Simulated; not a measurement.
# Ba2Ag2Bi2, PBE: a self-consistent calculation at fixed positions

Program: an electronic-structure code (development build), plane waves with its own PAW datasets. The cell is strained, with displaced atoms. It was generated, and needn't be a real material.

## Input

Lengths are in Å, energies in eV and positions fractional. Keys for the starting density, mixing and convergence are left out.

```yaml
crystal:
  lattice:
    - [4.82769, -0.064656, 0.011542]
    - [-2.469839, 4.297146, 0.02228]
    - [0.021311, 0.059803, 9.051069]
  atoms:
    - { symbol: Ba, position: [0.027875, 0.0208, 0.001899] }
    - { symbol: Ba, position: [0.003493, 0.988889, 0.479782] }
    - { symbol: Ag, position: [0.332191, 0.677482, 0.253165] }
    - { symbol: Ag, position: [0.660758, 0.326476, 0.753795] }
    - { symbol: Bi, position: [0.366037, 0.707178, 0.739325] }
    - { symbol: Bi, position: [0.696477, 0.353569, 0.235851] }
kpoints:
  mp_grid: { grid: [4, 4, 2], shift: [0.5, 0.5, 0.0] }
magnetization:
  spin_polarized: false
scf:
  occupations: { method: fermi_dirac }
  lower_state_search: "off"
hamiltonian:
  pseudopotentials: { kind: paw }
  xc: pbe
basis:
  ecutwfc: 420
```

## Result

- Free energy: -51876.8997 eV per cell, -8646.1500 eV per atom (its zero depends on the PAW datasets)
- Energy extrapolated to zero smearing: -51876.8940 eV per cell
- Valence electrons: 88
- k-points at the start of the run: 16
- Spin: not polarised

Electrons near each atom are the smooth valence density's integral over a sphere (radii in Å: Ba 1.40, Ag 1.40, Bi 1.40). The spheres may overlap, only waves up to 11 Å⁻¹ are summed, and the values aren't ionic charges.

| Atom | Electrons |
|---|---|
| Ba 1 | 7.38 |
| Ba 2 | 7.38 |
| Ag 3 | 18.13 |
| Ag 4 | 18.11 |
| Bi 5 | 13.00 |
| Bi 6 | 13.05 |

Long-wave Fourier components of the smooth valence density, as the integral over the cell of the density times exp(-iG·r), in electrons:

| h k l | d, Å | Re | Im |
|---|---|---|---|
| 0 0 1 | 9.050 | 0.44 | -1.14 |
| 0 0 2 | 4.525 | -41.6 | -0.71 |
| 0 1 0 | 4.263 | -12.2 | 1.65 |
| 1 -1 0 | 4.249 | -17.1 | -1.27 |
| 1 0 0 | 4.153 | -15.4 | 0.70 |
| 0 1 1 | 3.877 | 8.25 | -0.56 |
| 1 -1 -1 | 3.849 | -8.09 | -1.89 |
| 1 -1 1 | 3.843 | 7.93 | -1.37 |
| 0 1 -1 | 3.837 | -9.05 | -5.29 |
| 1 0 1 | 3.790 | -8.27 | -3.40 |
| 1 0 -1 | 3.759 | 8.44 | 5.64 |
| 0 1 2 | 3.124 | 25.9 | -0.30 |
| 1 -1 -2 | 3.101 | 29.8 | -1.70 |
| 1 -1 2 | 3.094 | 29.5 | 1.53 |

This state isn't known to be the ground state.
